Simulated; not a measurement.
# NbZnSr2O6, PBE: a self-consistent calculation at fixed positions

Program: an electronic-structure code (development build), plane waves with its own PAW datasets. The cell is a known structure type with other elements put in, then strained and with its atoms displaced. It was generated, and needn't be a real material.

## Input

Lengths are in Å, energies in eV and positions fractional. Keys for the starting density, mixing and convergence are left out.

```yaml
crystal:
  lattice:
    - [0.020033, 3.991517, 3.982997]
    - [3.990154, 0.0185, 3.984529]
    - [4.007731, 4.010626, 0.000924]
  atoms:
    - { symbol: Nb, position: [0.01682, 0.980124, 0.984704] }
    - { symbol: Zn, position: [0.463365, 0.532761, 0.521232] }
    - { symbol: Sr, position: [0.233126, 0.278022, 0.246951] }
    - { symbol: Sr, position: [0.747471, 0.752938, 0.755054] }
    - { symbol: O, position: [0.769978, 0.271751, 0.237356] }
    - { symbol: O, position: [0.239746, 0.762925, 0.263538] }
    - { symbol: O, position: [0.307222, 0.763236, 0.713373] }
    - { symbol: O, position: [0.764391, 0.293336, 0.737739] }
    - { symbol: O, position: [0.249092, 0.246909, 0.770643] }
    - { symbol: O, position: [0.752701, 0.722983, 0.315203] }
kpoints:
  mp_grid: { grid: [4, 4, 4], shift: [0.5, 0.5, 0.0] }
magnetization:
  spin_polarized: false
scf:
  occupations: { method: fermi_dirac, width: 0.12 }
  lower_state_search: "off"
hamiltonian:
  pseudopotentials: { kind: paw }
  xc: pbe
total_charge: 1
basis:
  ecutwfc: 420
```

## Result

- Free energy: -18380.4780 eV per cell, -1838.0478 eV per atom (its zero depends on the PAW datasets)
- Energy extrapolated to zero smearing: -18380.3028 eV per cell
- Valence electrons: 80
- k-points at the start of the run: 32
- Spin: not polarised

Electrons near each atom are the smooth valence density's integral over a sphere (radii in Å: Nb 1.40, Zn 1.40, Sr 1.40, O 0.95). The spheres may overlap, only waves up to 11 Å⁻¹ are summed, and the values aren't ionic charges.

| Atom | Electrons |
|---|---|
| Nb 1 | 11.69 |
| Zn 2 | 12.52 |
| Sr 3 | 7.99 |
| Sr 4 | 8.01 |
| O 5 | 5.50 |
| O 6 | 5.64 |
| O 7 | 5.77 |
| O 8 | 5.60 |
| O 9 | 5.63 |
| O 10 | 5.60 |

Long-wave Fourier components of the smooth valence density, as its integral over the cell times exp(-iG·r), in electrons:

| h k l | d, Å | Re | Im |
|---|---|---|---|
| 1 1 1 | 4.620 | 1.45 | 1.72 |
| 0 0 1 | 4.619 | -3.37 | 2.48 |
| 0 1 0 | 4.592 | -3.68 | 3.39 |
| 1 0 0 | 4.589 | -0.08 | -2.92 |
| 1 0 1 | 3.992 | 15.4 | -3.36 |
| 0 1 1 | 3.989 | 15.0 | -4.13 |
| 1 1 0 | 3.983 | 15.0 | -5.57 |
| 1 1 2 | 2.835 | 13.1 | -2.64 |
| 0 1 -1 | 2.820 | 14.7 | -4.99 |
| 1 2 1 | 2.819 | 13.3 | -1.91 |
| 2 1 1 | 2.819 | 13.8 | 0.91 |
| 1 0 -1 | 2.818 | 14.6 | 3.18 |
| 1 -1 0 | 2.808 | 13.2 | 2.20 |
| 2 1 2 | 2.413 | -0.60 | 0.00 |

This state isn't known to be the ground state.
